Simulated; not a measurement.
# Tl4Sb4S8, PBE: a self-consistent calculation at fixed positions

Program: an electronic-structure code (development build), plane waves with its own PAW datasets. The cell is strained, with displaced atoms. It was generated, and needn't be a real material.

## Input

Lengths are in Å, energies in eV and positions fractional. Keys for the starting density, mixing and convergence are left out.

```yaml
crystal:
  lattice:
    - [5.96902, -0.168687, -0.16305]
    - [-1.570698, 6.113308, 0.134261]
    - [-1.909652, -2.546606, 10.956339]
  atoms:
    - { symbol: Tl, position: [0.577603, 0.319471, 0.675229] }
    - { symbol: Tl, position: [0.459623, 0.718023, 0.334285] }
    - { symbol: Tl, position: [0.081013, 0.254196, 0.901322] }
    - { symbol: Tl, position: [0.902668, 0.706619, 0.079836] }
    - { symbol: Sb, position: [0.63526, 0.226713, 0.166238] }
    - { symbol: Sb, position: [0.406247, 0.776178, 0.836124] }
    - { symbol: Sb, position: [0.058314, 0.166228, 0.380969] }
    - { symbol: Sb, position: [0.930272, 0.80015, 0.592722] }
    - { symbol: S, position: [0.389709, 0.798557, 0.09557] }
    - { symbol: S, position: [0.582224, 0.207071, 0.915653] }
    - { symbol: S, position: [0.953854, 0.251763, 0.173905] }
    - { symbol: S, position: [0.027508, 0.79937, 0.828889] }
    - { symbol: S, position: [0.631945, 0.234324, 0.396293] }
    - { symbol: S, position: [0.391547, 0.811225, 0.622541] }
    - { symbol: S, position: [0.993878, 0.796177, 0.352141] }
    - { symbol: S, position: [0.026192, 0.178861, 0.67329] }
kpoints:
  mp_grid: { grid: [3, 3, 2], shift: [0.0, 0.5, 0.5] }
magnetization:
  spin_polarized: false
scf:
  occupations: { method: fermi_dirac }
  lower_state_search: "off"
hamiltonian:
  pseudopotentials: { kind: paw }
  xc: pbe
basis:
  ecutwfc: 420
```

## Result

- Free energy: -78928.9793 eV per cell, -4933.0612 eV per atom (its zero depends on the PAW datasets)
- Energy extrapolated to zero smearing: -78928.9746 eV per cell
- Valence electrons: 160
- k-points at the start of the run: 9
- Spin: not polarised

Electrons near each atom are the smooth valence density's integral over a sphere (radii in Å: Tl 1.40, Sb 1.40, S 1.32). The spheres may overlap, only waves up to 11 Å⁻¹ are summed, and the values aren't ionic charges.

| Atom | Electrons |
|---|---|
| Tl 1 | 11.19 |
| Tl 2 | 11.21 |
| Tl 3 | 11.32 |
| Tl 4 | 11.21 |
| Sb 5 | 13.80 |
| Sb 6 | 13.14 |
| Sb 7 | 13.14 |
| Sb 8 | 13.04 |
| S 9 | 5.27 |
| S 10 | 5.29 |
| S 11 | 6.14 |
| S 12 | 5.45 |
| S 13 | 5.22 |
| S 14 | 5.29 |
| S 15 | 5.45 |
| S 16 | 5.46 |

Long-wave Fourier components of the smooth valence density, as its integral over the cell times exp(-iG·r), in electrons:

| h k l | d, Å | Re | Im |
|---|---|---|---|
| 0 0 1 | 10.938 | 1.46 | 0.25 |
| 0 1 0 | 5.921 | 14.2 | 0.99 |
| 0 1 -1 | 5.759 | 2.30 | -2.79 |
| 1 0 0 | 5.570 | 6.28 | 6.17 |
| 1 0 -1 | 5.535 | -16.4 | 1.38 |
| 0 0 2 | 5.469 | -12.1 | 3.13 |
| 1 -1 0 | 4.899 | -4.90 | -1.60 |
| 0 1 1 | 4.788 | -13.5 | -2.71 |
| 0 1 -2 | 4.541 | -2.18 | 0.34 |
| 1 0 1 | 4.539 | 5.47 | -2.08 |
| 1 -1 -1 | 4.526 | -22.6 | -1.71 |
| 1 0 -2 | 4.482 | -9.57 | 0.52 |
| 1 -1 1 | 4.418 | -12.0 | 5.29 |
| 1 -1 -2 | 3.709 | 43.3 | -11.5 |

This state isn't known to be the ground state.
